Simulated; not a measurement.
# S4Mn2Ni2, r2SCAN: a self-consistent calculation at fixed positions

Program: an electronic-structure code (development build), plane waves with its own PAW datasets. The cell is a known structure type with other elements put in, at an estimated volume. It was generated, and needn't be a real material.

## Input

Lengths are in Å, energies in eV and positions fractional. Keys for the starting density, mixing and convergence are left out.

```yaml
crystal:
  lattice:
    - [3.74298949, 3.73506589, 0.0]
    - [3.74298949, -3.73506589, 0.0]
    - [3.6035048, 0.0, -4.54323608]
  atoms:
    - { symbol: S, position: [0.998, 0.68, 0.773] }
    - { symbol: S, position: [0.68, 0.998, 0.273] }
    - { symbol: Mn, position: [0.6173, 0.3747, 0.989] }
    - { symbol: Mn, position: [0.3747, 0.6173, 0.489] }
    - { symbol: S, position: [0.511, 0.275, 0.713] }
    - { symbol: S, position: [0.275, 0.511, 0.213] }
    - { symbol: Ni, position: [0.0947, 0.9053, 0.0] }
    - { symbol: Ni, position: [0.9053, 0.0947, 0.5] }
kpoints:
  mp_grid: { grid: [4, 4, 4], shift: [0.5, 0.5, 0.5] }
magnetization:
  spin_polarized: true
scf:
  occupations: { method: gaussian, width: 0.1022 }
hamiltonian:
  pseudopotentials: { kind: paw }
  xc: r2scan
basis:
  ecutwfc: 500
```

## Result

- Free energy: -23124.5052 eV per cell, -2890.5632 eV per atom (its zero depends on the PAW datasets)
- Energy extrapolated to zero smearing: -23124.4905 eV per cell
- Valence electrons: 90
- k-points at the start of the run: 32 (the crystal's symmetry wasn't imposed)
- Spin: collinear
- Total spin moment of the cell: about -2.7 μB

Electrons near each atom are the smooth valence density's integral over a sphere (radii in Å: S 1.32, Mn 1.40, Ni 1.38). The spheres may overlap, only waves up to 11 Å⁻¹ are summed, and the values aren't ionic charges. The spin moments are the program's own, from other spheres that don't overlap.

| Atom | Electrons | Spin moment, μB |
|---|---|---|
| S 1 | 5.85 | -0.04 |
| S 2 | 5.84 | -0.06 |
| Mn 3 | 15.44 | -2.78 |
| Mn 4 | 15.46 | 2.43 |
| S 5 | 5.76 | -0.06 |
| S 6 | 5.77 | -0.04 |
| Ni 7 | 17.59 | -0.91 |
| Ni 8 | 17.56 | -1.04 |

Long-wave Fourier components of the smooth valence density, as its integral over the cell times exp(-iG·r), in electrons:

| h k l | d, Å | Re | Im |
|---|---|---|---|
| 0 1 0 | 4.613 | 5.40 | -0.43 |
| 1 0 0 | 4.613 | 5.41 | -0.47 |
| 0 1 1 | 4.527 | 0.57 | -0.53 |
| 1 0 1 | 4.527 | -0.53 | 0.53 |
| 1 1 1 | 3.741 | 0.02 | -0.02 |
| 1 -1 0 | 3.735 | 9.78 | -0.01 |
| 1 1 0 | 2.933 | 46.2 | 10.5 |
| 1 -1 1 | 2.885 | 10.6 | -44.4 |
| 1 -1 -1 | 2.885 | -10.6 | -44.4 |
| 1 1 2 | 2.845 | 48.1 | -5.63 |
| 0 1 -1 | 2.653 | -1.65 | 3.03 |
| 1 0 -1 | 2.653 | 1.66 | -3.04 |
| 0 2 1 | 2.643 | -1.08 | 34.9 |
| 2 0 1 | 2.643 | 1.11 | -34.9 |

This state isn't known to be the ground state.
